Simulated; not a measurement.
# RuK2O6H4, a composed functional: a self-consistent calculation at fixed positions

Program: an electronic-structure code (development build), plane waves with its own PAW datasets. The cell is a known structure type with other elements put in, at an estimated volume. It was generated, and needn't be a real material.

## Input

Lengths are in Å, energies in eV and positions fractional. Keys for the starting density, mixing and convergence are left out.

```yaml
crystal:
  lattice:
    - [0.0, 5.572579, 0.0]
    - [5.572579, 0.0, 0.0]
    - [2.786289, 2.786289, -4.697524]
  atoms:
    - { symbol: Ru, position: [0.5, 0.5, 0.0] }
    - { symbol: K, position: [0.25, 0.75, 0.5] }
    - { symbol: K, position: [0.75, 0.25, 0.5] }
    - { symbol: O, position: [0.3147, 0.3147, 0.3706] }
    - { symbol: O, position: [0.6853, 0.6853, 0.6294] }
    - { symbol: O, position: [0.752, 0.752, 0.0] }
    - { symbol: O, position: [0.752, 0.248, 0.0] }
    - { symbol: O, position: [0.248, 0.248, 0.0] }
    - { symbol: O, position: [0.248, 0.752, 0.0] }
    - { symbol: H, position: [0.874797, 0.874797, 0.0] }
    - { symbol: H, position: [0.874797, 0.125203, 0.0] }
    - { symbol: H, position: [0.125203, 0.125203, 0.0] }
    - { symbol: H, position: [0.125203, 0.874797, 0.0] }
kpoints:
  mp_grid: { grid: [4, 4, 4], shift: [0.0, 0.0, 0.5] }
magnetization:
  spin_polarized: false
scf:
  occupations: { method: fermi_dirac, width: 0.0523 }
  lower_state_search: "off"
hamiltonian:
  pseudopotentials: { kind: paw }
  xc: { exchange: r2scan, correlation: pbe }
basis:
  ecutwfc: 500
```

## Result

- Free energy: -12446.2302 eV per cell, -957.4023 eV per atom (its zero depends on the PAW datasets)
- Energy extrapolated to zero smearing: -12446.2079 eV per cell
- Valence electrons: 74
- k-points at the start of the run: 11
- Spin: not polarised

Electrons near each atom are the smooth valence density's integral over a sphere (radii in Å: Ru 1.40, K 1.40, O 0.95, H 0.66). The spheres may overlap, only waves up to 11 Å⁻¹ are summed, and the values aren't ionic charges.

| Atom | Electrons |
|---|---|
| Ru 1 | 16.34 |
| K 2 | 7.83 |
| K 3 | 7.83 |
| O 4 | 5.70 |
| O 5 | 5.70 |
| O 6 | 5.89 |
| O 7 | 5.89 |
| O 8 | 5.89 |
| O 9 | 5.89 |
| H 10 | 1.06 |
| H 11 | 1.06 |
| H 12 | 1.06 |
| H 13 | 1.06 |

Long-wave Fourier components of the smooth valence density, as its integral over the cell times exp(-iG·r), in electrons:

| h k l | d, Å | Re | Im |
|---|---|---|---|
| 0 1 0 | 4.793 | -14.5 | 0.00 |
| 0 1 1 | 4.793 | -14.5 | 0.00 |
| 1 0 0 | 4.793 | -14.5 | 0.00 |
| 1 0 1 | 4.793 | -14.5 | 0.00 |
| 0 0 1 | 4.697 | 16.2 | 0.00 |
| 1 1 1 | 3.940 | 10.1 | 0.00 |
| 1 -1 0 | 3.940 | 10.1 | 0.00 |
| 1 1 0 | 3.019 | 14.1 | 0.00 |
| 1 1 2 | 3.019 | 14.1 | 0.00 |
| 1 -1 1 | 3.019 | 14.1 | 0.00 |
| 1 -1 -1 | 3.019 | 14.1 | 0.00 |
| 0 2 1 | 2.786 | 9.17 | 0.00 |
| 2 0 1 | 2.786 | 9.17 | 0.00 |
| 0 1 2 | 2.730 | 0.85 | 0.00 |

This state isn't known to be the ground state.
